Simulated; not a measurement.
# Mn2Se4Cs4, PBE: a self-consistent calculation at fixed positions

Program: an electronic-structure code (development build), plane waves with its own PAW datasets. The cell is disordered. It was generated, and needn't be a real material.

## Input

Lengths are in Å, energies in eV and positions fractional. Keys for the starting density, mixing and convergence are left out.

```yaml
crystal:
  lattice:
    - [7.111452, -0.522468, -1.018292]
    - [0.137939, 7.886104, 0.767439]
    - [-1.868611, -0.56697, 7.150502]
  atoms:
    - { symbol: Mn, position: [0.58404, 0.663288, 0.694638] }
    - { symbol: Mn, position: [0.048573, 0.273089, 0.739694] }
    - { symbol: Se, position: [0.578165, 0.476183, 0.186064] }
    - { symbol: Se, position: [0.826496, 0.92108, 0.934093] }
    - { symbol: Se, position: [0.606334, 0.275856, 0.919071] }
    - { symbol: Se, position: [0.660664, 0.366693, 0.554104] }
    - { symbol: Cs, position: [0.203351, 0.711303, 0.893494] }
    - { symbol: Cs, position: [0.31163, 0.048596, 0.519875] }
    - { symbol: Cs, position: [0.725888, 0.87968, 0.342246] }
    - { symbol: Cs, position: [0.100696, 0.510584, 0.355558] }
kpoints:
  mp_grid: { grid: [3, 3, 3], shift: [0.0, 0.0, 0.5] }
magnetization:
  spin_polarized: false
scf:
  occupations: { method: fermi_dirac }
  lower_state_search: "off"
hamiltonian:
  pseudopotentials: { kind: paw }
  xc: pbe
basis:
  ecutwfc: 420
```

## Result

- Free energy: -52351.4724 eV per cell, -5235.1472 eV per atom (its zero depends on the PAW datasets)
- Energy extrapolated to zero smearing: -52350.9990 eV per cell
- Valence electrons: 130
- k-points at the start of the run: 14
- Spin: not polarised

Electrons near each atom are the smooth valence density's integral over a sphere (radii in Å: Mn 1.40, Se 1.40, Cs 1.40). The spheres may overlap, only waves up to 11 Å⁻¹ are summed, and the values aren't ionic charges.

| Atom | Electrons |
|---|---|
| Mn 1 | 13.89 |
| Mn 2 | 13.85 |
| Se 3 | 14.88 |
| Se 4 | 14.83 |
| Se 5 | 14.74 |
| Se 6 | 14.83 |
| Cs 7 | 6.69 |
| Cs 8 | 6.69 |
| Cs 9 | 6.70 |
| Cs 10 | 6.68 |

Long-wave Fourier components of the smooth valence density, as its integral over the cell times exp(-iG·r), in electrons:

| h k l | d, Å | Re | Im |
|---|---|---|---|
| 0 1 0 | 7.905 | -20.2 | -12.4 |
| 0 0 1 | 6.856 | 3.20 | 25.3 |
| 1 0 0 | 6.648 | -20.4 | 34.2 |
| 1 0 -1 | 6.059 | 5.51 | 2.90 |
| 1 -1 0 | 5.270 | 17.8 | -4.83 |
| 0 1 -1 | 5.217 | 1.34 | -2.18 |
| 0 1 1 | 5.143 | 17.9 | 10.1 |
| 1 -1 -1 | 4.930 | 17.4 | 3.58 |
| 1 1 0 | 4.923 | 23.3 | -2.69 |
| 1 1 -1 | 4.697 | -1.04 | 26.9 |
| 1 0 1 | 4.063 | -0.93 | 13.3 |
| 0 2 0 | 3.953 | -6.71 | 22.9 |
| 1 -1 1 | 3.691 | -6.19 | 3.60 |
| 1 0 -2 | 3.667 | -4.94 | -8.46 |

This state isn't known to be the ground state.
